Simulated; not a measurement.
# Ge4Mn2Dy, r2SCAN: a self-consistent calculation at fixed positions

Program: an electronic-structure code (development build), plane waves with its own PAW datasets. The system is an isolated atom, molecule or cluster in a periodic box.

## Input

Lengths are in Å, energies in eV and positions fractional. Keys for the starting density, mixing and convergence are left out.

```yaml
crystal:
  lattice:
    - [14.251273, 0.0, 0.0]
    - [0.0, 14.251273, 0.0]
    - [0.0, 0.0, 14.251273]
  atoms:
    - { symbol: Ge, position: [0.352764068, 0.356757163, 0.471121068] }
    - { symbol: Mn, position: [0.432044954, 0.356757163, 0.637995992] }
    - { symbol: Ge, position: [0.352764068, 0.643242837, 0.471121068] }
    - { symbol: Mn, position: [0.432044954, 0.643242837, 0.637995992] }
    - { symbol: Ge, position: [0.598978001, 0.356757163, 0.612684458] }
    - { symbol: Ge, position: [0.598978001, 0.643242837, 0.612684458] }
    - { symbol: Dy, position: [0.5, 0.5, 0.5] }
kpoints:
  mp_grid: { grid: [1, 1, 1], shift: [0.0, 0.0, 0.0] }
magnetization:
  spin_polarized: false
scf:
  occupations: { method: fermi_dirac }
hamiltonian:
  pseudopotentials: { kind: paw }
  xc: r2scan
basis:
  ecutwfc: 500
```

## Result

- Free energy: -35616.2719 eV per cell, -5088.0388 eV per atom (its zero depends on the PAW datasets)
- Energy extrapolated to zero smearing: -35615.9941 eV per cell
- Valence electrons: 106
- k-points at the start of the run: 1
- Spin: not polarised

Electrons near each atom are the smooth valence density's integral over a sphere (radii in Å: Ge 1.40, Mn 1.40, Dy 1.40). The spheres may overlap, only waves up to 11 Å⁻¹ are summed, and the values aren't ionic charges.

| Atom | Electrons |
|---|---|
| Ge 1 | 12.53 |
| Mn 2 | 14.09 |
| Ge 3 | 12.53 |
| Mn 4 | 14.09 |
| Ge 5 | 12.64 |
| Ge 6 | 12.64 |
| Dy 7 | 17.83 |

Long-wave Fourier components of the smooth valence density, as its integral over the cell times exp(-iG·r), in electrons:

| h k l | d, Å | Re | Im |
|---|---|---|---|
| 0 0 1 | 14.251 | -86.4 | 35.3 |
| 0 1 0 | 14.251 | -71.7 | 0.00 |
| 1 0 0 | 14.251 | -84.9 | -18.1 |
| 0 1 1 | 10.077 | 59.6 | -21.6 |
| 0 1 -1 | 10.077 | 59.6 | 21.6 |
| 1 0 1 | 10.077 | 63.2 | -14.3 |
| 1 0 -1 | 10.077 | 73.7 | 48.4 |
| 1 1 0 | 10.077 | 58.7 | 11.1 |
| 1 -1 0 | 10.077 | 58.7 | 11.1 |
| 1 1 1 | 8.228 | -45.4 | 8.80 |
| 1 1 -1 | 8.228 | -51.7 | -29.6 |
| 1 -1 1 | 8.228 | -45.4 | 8.80 |
| 1 -1 -1 | 8.228 | -51.7 | -29.6 |
| 0 0 2 | 7.126 | 41.9 | -44.1 |

This state isn't known to be the ground state.
